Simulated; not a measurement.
# Na4Be4H11, a composed functional: a self-consistent calculation at fixed positions

Program: an electronic-structure code (development build), plane waves with its own PAW datasets. The cell is a crystal's, with a point defect. It was generated, and needn't be a real material.

## Input

Lengths are in Å, energies in eV and positions fractional. Keys for the starting density, mixing and convergence are left out.

```yaml
crystal:
  lattice:
    - [3.278149, -0.014224, -3.313164]
    - [-0.012823, 6.687566, 0.015626]
    - [3.33262, 0.001402, 3.367636]
  atoms:
    - { symbol: Na, position: [0.007124, 0.242128, 0.493653] }
    - { symbol: Na, position: [0.981981, 0.753801, 0.497954] }
    - { symbol: Na, position: [0.502579, 0.253818, 0.00782] }
    - { symbol: Na, position: [0.486204, 0.760207, 0.998483] }
    - { symbol: Be, position: [0.992217, 0.997814, 0.994226] }
    - { symbol: Be, position: [0.010491, 0.508678, 0.01696] }
    - { symbol: Be, position: [0.486074, 0.000751, 0.483231] }
    - { symbol: Be, position: [0.497375, 0.508379, 0.515331] }
    - { symbol: H, position: [0.251228, 0.012978, 0.765286] }
    - { symbol: H, position: [0.26729, 0.500858, 0.757463] }
    - { symbol: H, position: [0.742464, 0.999739, 0.225172] }
    - { symbol: H, position: [0.733916, 0.476809, 0.260152] }
    - { symbol: H, position: [0.223378, 0.000713, 0.260035] }
    - { symbol: H, position: [0.242281, 0.504346, 0.248666] }
    - { symbol: H, position: [0.742593, 0.996165, 0.747382] }
    - { symbol: H, position: [0.993639, 0.260278, 0.991434] }
    - { symbol: H, position: [0.029104, 0.744848, 0.992605] }
    - { symbol: H, position: [0.480047, 0.253589, 0.498508] }
    - { symbol: H, position: [0.488737, 0.742597, 0.517372] }
kpoints:
  mp_grid: { grid: [4, 3, 4], shift: [0.5, 0.0, 0.0] }
magnetization:
  spin_polarized: false
scf:
  occupations: { method: fermi_dirac }
  lower_state_search: "off"
hamiltonian:
  pseudopotentials: { kind: paw }
  xc: { exchange: { pbe: 0.5, rpw86: 0.5 }, correlation: pbe }
basis:
  ecutwfc: 420
```

## Result

- Free energy: -6514.1060 eV per cell, -342.8477 eV per atom (its zero depends on the PAW datasets)
- Energy extrapolated to zero smearing: -6514.0828 eV per cell
- Valence electrons: 55
- k-points at the start of the run: 24
- Spin: not polarised

Electrons near each atom are the smooth valence density's integral over a sphere (radii in Å: Na 1.40, Be 1.31, H 0.66). The spheres may overlap, only waves up to 11 Å⁻¹ are summed, and the values aren't ionic charges.

| Atom | Electrons |
|---|---|
| Na 1 | 8.43 |
| Na 2 | 8.42 |
| Na 3 | 8.43 |
| Na 4 | 8.45 |
| Be 5 | 2.12 |
| Be 6 | 2.05 |
| Be 7 | 2.00 |
| Be 8 | 2.04 |
| H 9 | 0.71 |
| H 10 | 0.70 |
| H 11 | 0.71 |
| H 12 | 0.69 |
| H 13 | 0.72 |
| H 14 | 0.72 |
| H 15 | 0.71 |
| H 16 | 0.69 |
| H 17 | 0.71 |
| H 18 | 0.70 |
| H 19 | 0.71 |

Long-wave Fourier components of the smooth valence density, as its integral over the cell times exp(-iG·r), in electrons:

| h k l | d, Å | Re | Im |
|---|---|---|---|
| 0 1 0 | 6.688 | 1.69 | -0.02 |
| 0 0 1 | 4.738 | 0.17 | -1.43 |
| 1 0 0 | 4.660 | -0.11 | -1.30 |
| 0 1 1 | 3.867 | -0.89 | 0.73 |
| 0 1 -1 | 3.865 | 0.68 | -0.71 |
| 1 -1 0 | 3.834 | 0.63 | 0.77 |
| 1 1 0 | 3.813 | 0.21 | 0.80 |
| 0 2 0 | 3.344 | -22.5 | 0.80 |
| 1 0 -1 | 3.340 | -22.5 | -0.55 |
| 1 0 1 | 3.305 | -21.0 | -1.19 |
| 1 -1 -1 | 2.994 | -1.80 | -0.13 |
| 1 1 -1 | 2.982 | 1.43 | 0.40 |
| 1 -1 1 | 2.968 | -3.84 | 0.40 |
| 1 1 1 | 2.958 | 0.68 | 0.26 |

This state isn't known to be the ground state.
